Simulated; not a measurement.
# ScGa3, PBE: a self-consistent calculation at fixed positions

Program: an electronic-structure code (development build), plane waves with its own PAW datasets. The cell is a known structure type with other elements put in, at an estimated volume. It was generated, and needn't be a real material.

## Input

Lengths are in Å, energies in eV and positions fractional. Keys for the starting density, mixing and convergence are left out.

```yaml
crystal:
  lattice:
    - [0.0, 3.874971, 0.0]
    - [3.874971, 0.0, 0.0]
    - [1.937486, 1.937486, -4.442538]
  atoms:
    - { symbol: Sc, position: [0.0, 0.0, 0.0] }
    - { symbol: Ga, position: [0.75, 0.25, 0.5] }
    - { symbol: Ga, position: [0.25, 0.75, 0.5] }
    - { symbol: Ga, position: [0.5, 0.5, 0.0] }
kpoints:
  mp_grid: { grid: [5, 5, 4], shift: [0.0, 0.0, 0.0] }
magnetization:
  spin_polarized: false
scf:
  occupations: { method: methfessel_paxton, width: 0.1427 }
  lower_state_search: "off"
hamiltonian:
  pseudopotentials: { kind: paw }
  xc: pbe
basis:
  ecutwfc: 420
```

## Result

- Free energy: -13486.5199 eV per cell, -3371.6300 eV per atom (its zero depends on the PAW datasets)
- Energy extrapolated to zero smearing: -13486.5205 eV per cell
- Valence electrons: 50
- k-points at the start of the run: 33
- Spin: not polarised

Electrons near each atom are the smooth valence density's integral over a sphere (radii in Å: Sc 1.40, Ga 1.40). The spheres may overlap, only waves up to 11 Å⁻¹ are summed, and the values aren't ionic charges.

| Atom | Electrons |
|---|---|
| Sc 1 | 9.72 |
| Ga 2 | 12.09 |
| Ga 3 | 12.09 |
| Ga 4 | 12.12 |

Long-wave Fourier components of the smooth valence density, as the integral over the cell of the density times exp(-iG·r), in electrons:

| h k l | d, Å | Re | Im |
|---|---|---|---|
| 0 0 1 | 4.442 | -2.48 | 0.00 |
| 0 1 0 | 3.552 | -2.66 | 0.00 |
| 0 1 1 | 3.552 | -2.65 | 0.00 |
| 1 0 0 | 3.552 | -2.66 | 0.00 |
| 1 0 1 | 3.552 | -2.65 | 0.00 |
| 1 1 1 | 2.740 | -2.84 | 0.00 |
| 1 -1 0 | 2.740 | -2.85 | 0.00 |
| 0 1 2 | 2.353 | -2.82 | 0.00 |
| 0 1 -1 | 2.353 | -2.82 | 0.00 |
| 1 0 2 | 2.353 | -2.82 | 0.00 |
| 1 0 -1 | 2.353 | -2.82 | 0.00 |
| 1 1 2 | 2.332 | 28.1 | 0.00 |
| 1 -1 1 | 2.332 | 28.1 | 0.00 |
| 1 -1 -1 | 2.332 | 28.1 | 0.00 |

This state isn't known to be the ground state.
